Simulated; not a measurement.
# Si, r2SCAN: a self-consistent calculation at fixed positions

Program: an electronic-structure code (development build), plane waves with its own PAW datasets. The system is an isolated atom, molecule or cluster in a periodic box.

## Input

Lengths are in Å, energies in eV and positions fractional. Keys for the starting density, mixing and convergence are left out.

```yaml
crystal:
  lattice:
    - [10.631308, 0.0, 0.0]
    - [0.0, 11.610252, 0.0]
    - [0.0, 0.0, 10.859441]
  atoms:
    - { symbol: Si, position: [0.670815, 0.199648, 0.517978] }
kpoints:
  mp_grid: { grid: [1, 1, 1], shift: [0.0, 0.0, 0.0] }
magnetization:
  spin_polarized: false
scf:
  occupations: { method: fermi_dirac }
  lower_state_search: "off"
hamiltonian:
  pseudopotentials: { kind: paw }
  xc: r2scan
basis:
  ecutwfc: 500
```

## Result

- Free energy: -633.5002 eV per cell, -633.5002 eV per atom (its zero depends on the PAW datasets)
- Energy extrapolated to zero smearing: -633.3093 eV per cell
- Valence electrons: 4
- k-points at the start of the run: 1
- Spin: not polarised

Electrons near each atom are the smooth valence density's integral over a sphere (radii in Å: Si 1.40). The spheres may overlap, only waves up to 11 Å⁻¹ are summed, and the values aren't ionic charges.

| Atom | Electrons |
|---|---|
| Si 1 | 2.53 |

Long-wave Fourier components of the smooth valence density, as its integral over the cell times exp(-iG·r), in electrons:

| h k l | d, Å | Re | Im |
|---|---|---|---|
| 0 1 0 | 11.610 | 1.13 | -3.44 |
| 0 0 1 | 10.859 | -3.54 | 0.40 |
| 1 0 0 | 10.631 | -1.69 | 3.12 |
| 0 1 1 | 7.931 | -0.65 | 3.16 |
| 0 1 -1 | 7.931 | -1.34 | 2.94 |
| 1 1 0 | 7.841 | 2.21 | 2.34 |
| 1 -1 0 | 7.841 | -3.16 | -0.58 |
| 1 0 1 | 7.597 | 1.19 | -2.94 |
| 1 0 -1 | 7.597 | 1.82 | -2.60 |
| 1 1 1 | 6.357 | -2.20 | -1.86 |
| 1 1 -1 | 6.357 | -1.73 | -2.30 |
| 1 -1 1 | 6.357 | 2.87 | 0.20 |
| 1 -1 -1 | 6.357 | 2.75 | 0.83 |
| 0 2 0 | 5.805 | -2.18 | -1.60 |

This state isn't known to be the ground state.
